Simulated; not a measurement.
# Hg6S4Cl4, PBE: a self-consistent calculation at fixed positions

Program: an electronic-structure code (development build), plane waves with its own PAW datasets. The cell is strained, with displaced atoms. It was generated, and needn't be a real material.

## Input

Lengths are in Å, energies in eV and positions fractional. Keys for the starting density, mixing and convergence are left out.

```yaml
crystal:
  lattice:
    - [-4.556294, 4.453132, 4.398005]
    - [4.496588, -4.603857, 4.489024]
    - [4.519606, 4.567169, -4.54873]
  atoms:
    - { symbol: Hg, position: [0.261024, 0.568847, 0.31181] }
    - { symbol: Hg, position: [0.766455, 0.949622, 0.209451] }
    - { symbol: Hg, position: [0.294419, 0.241796, 0.558843] }
    - { symbol: Hg, position: [0.165344, 0.734247, 0.932192] }
    - { symbol: Hg, position: [0.568958, 0.327305, 0.257809] }
    - { symbol: Hg, position: [0.948117, 0.204773, 0.760797] }
    - { symbol: S, position: [0.572736, 0.565964, 0.577087] }
    - { symbol: S, position: [0.50686, 0.007495, 0.951952] }
    - { symbol: S, position: [0.965345, 0.527649, 0.006563] }
    - { symbol: S, position: [0.00102, 0.968371, 0.494512] }
    - { symbol: Cl, position: [0.025716, 0.016834, 0.016261] }
    - { symbol: Cl, position: [0.501779, 0.004822, 0.460394] }
    - { symbol: Cl, position: [0.470838, 0.48586, 0.977258] }
    - { symbol: Cl, position: [0.978581, 0.464928, 0.501046] }
kpoints:
  mp_grid: { grid: [3, 3, 3], shift: [0.5, 0.5, 0.0] }
magnetization:
  spin_polarized: false
scf:
  occupations: { method: fermi_dirac, width: 0.0297 }
  lower_state_search: "off"
hamiltonian:
  pseudopotentials: { kind: paw }
  xc: pbe
basis:
  ecutwfc: 420
```

## Result

- Free energy: -90811.0030 eV per cell, -6486.5002 eV per atom (its zero depends on the PAW datasets)
- Energy extrapolated to zero smearing: -90811.0030 eV per cell
- Valence electrons: 172
- k-points at the start of the run: 14
- Spin: not polarised

Electrons near each atom are the smooth valence density's integral over a sphere (radii in Å: Hg 1.40, S 1.32, Cl 1.28). The spheres may overlap, only waves up to 11 Å⁻¹ are summed, and the values aren't ionic charges.

| Atom | Electrons |
|---|---|
| Hg 1 | 18.43 |
| Hg 2 | 18.57 |
| Hg 3 | 18.62 |
| Hg 4 | 18.65 |
| Hg 5 | 18.48 |
| Hg 6 | 18.46 |
| S 7 | 5.12 |
| S 8 | 5.12 |
| S 9 | 5.40 |
| S 10 | 5.49 |
| Cl 11 | 6.17 |
| Cl 12 | 6.17 |
| Cl 13 | 6.18 |
| Cl 14 | 6.19 |

Long-wave Fourier components of the smooth valence density, as its integral over the cell times exp(-iG·r), in electrons:

| h k l | d, Å | Re | Im |
|---|---|---|---|
| 0 1 -1 | 6.437 | -4.04 | 21.2 |
| 1 -1 0 | 6.402 | 2.01 | 17.1 |
| 1 0 -1 | 6.371 | 0.61 | -20.7 |
| 0 0 1 | 6.348 | -1.83 | -17.6 |
| 0 1 0 | 6.285 | -2.82 | -18.8 |
| 1 0 0 | 6.224 | 5.63 | -16.9 |
| 1 -1 1 | 4.508 | -17.8 | -3.04 |
| 1 -1 -1 | 4.508 | -18.9 | -1.20 |
| 1 1 -1 | 4.441 | -18.6 | 12.4 |
| 1 -2 1 | 3.716 | -17.8 | -35.8 |
| 0 1 -2 | 3.712 | 18.4 | 29.5 |
| 1 0 -2 | 3.699 | -13.5 | -33.9 |
| 1 1 -2 | 3.697 | -17.3 | -34.2 |
| 1 -2 0 | 3.686 | 18.1 | 36.1 |

This state isn't known to be the ground state.
